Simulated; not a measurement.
# Pu2O2Cl2, PBE0: a self-consistent calculation at fixed positions

Program: an electronic-structure code (development build), plane waves with its own PAW datasets. The cell matches entry 9009179 of the Crystallography Open Database, at 1.008 times its volume per atom.

## Input

Lengths are in Å, energies in eV and positions fractional. Keys for the starting density, mixing and convergence are left out.

```yaml
crystal:
  lattice:
    - [4.022364, 0.0, 0.0]
    - [0.0, 4.022364, 0.0]
    - [0.0, 0.0, 6.809545]
  atoms:
    - { symbol: Pu, position: [0.0, 0.5, 0.18] }
    - { symbol: Pu, position: [0.5, 0.0, 0.82] }
    - { symbol: O, position: [0.0, 0.0, 0.0] }
    - { symbol: O, position: [0.5, 0.5, 0.0] }
    - { symbol: Cl, position: [0.0, 0.5, 0.64] }
    - { symbol: Cl, position: [0.5, 0.0, 0.36] }
kpoints:
  mp_grid: { grid: [3, 3, 2], shift: [0, 0, 0] }
magnetization:
  spin_polarized: false
scf:
  occupations: { method: fermi_dirac, width: 0.0641 }
hamiltonian:
  pseudopotentials: { kind: paw }
  xc: pbe0
basis:
  ecutwfc: 420
```

## Result

The hybrid ran on the mesh above. Its free energy and density were then corrected to a 5×5×3 mesh, by adding the change that a PBE run showed between the two meshes.

- Free energy: -33432.2478 eV per cell, -5572.0413 eV per atom (its zero depends on the PAW datasets)
- Valence electrons: 58
- k-points at the start of the run: 6
- Spin: not polarised

Electrons near each atom are the smooth valence density's integral over a sphere (radii in Å: Pu 1.40, O 0.95, Cl 1.28). The spheres may overlap, only waves up to 11 Å⁻¹ are summed, and the values aren't ionic charges.

| Atom | Electrons |
|---|---|
| Pu 1 | 13.16 |
| Pu 2 | 13.16 |
| O 3 | 5.76 |
| O 4 | 5.76 |
| Cl 5 | 6.27 |
| Cl 6 | 6.27 |

Long-wave Fourier components of the smooth valence density, as the integral over the cell of the density times exp(-iG·r), in electrons:

| h k l | d, Å | Re | Im |
|---|---|---|---|
| 0 0 1 | 6.809 | 15.0 | 0.00 |
| 0 1 1 | 3.463 | 0.00 | 9.36 |
| 0 1 -1 | 3.463 | 0.00 | -9.36 |
| 1 0 1 | 3.463 | 0.00 | -9.36 |
| 1 0 -1 | 3.463 | 0.00 | 9.36 |
| 0 0 2 | 3.405 | -2.82 | 0.00 |
| 1 1 0 | 2.844 | -11.6 | 0.00 |
| 1 -1 0 | 2.844 | -11.6 | 0.00 |
| 1 1 1 | 2.624 | 6.68 | 0.00 |
| 1 1 -1 | 2.624 | 6.68 | 0.00 |
| 1 -1 1 | 2.624 | 6.68 | 0.00 |
| 1 -1 -1 | 2.624 | 6.68 | 0.00 |
| 0 1 2 | 2.599 | 0.00 | 14.7 |
| 0 1 -2 | 2.599 | 0.00 | -14.7 |

A later search on this cell and these settings reached a lower state, so the state above isn't the ground state.
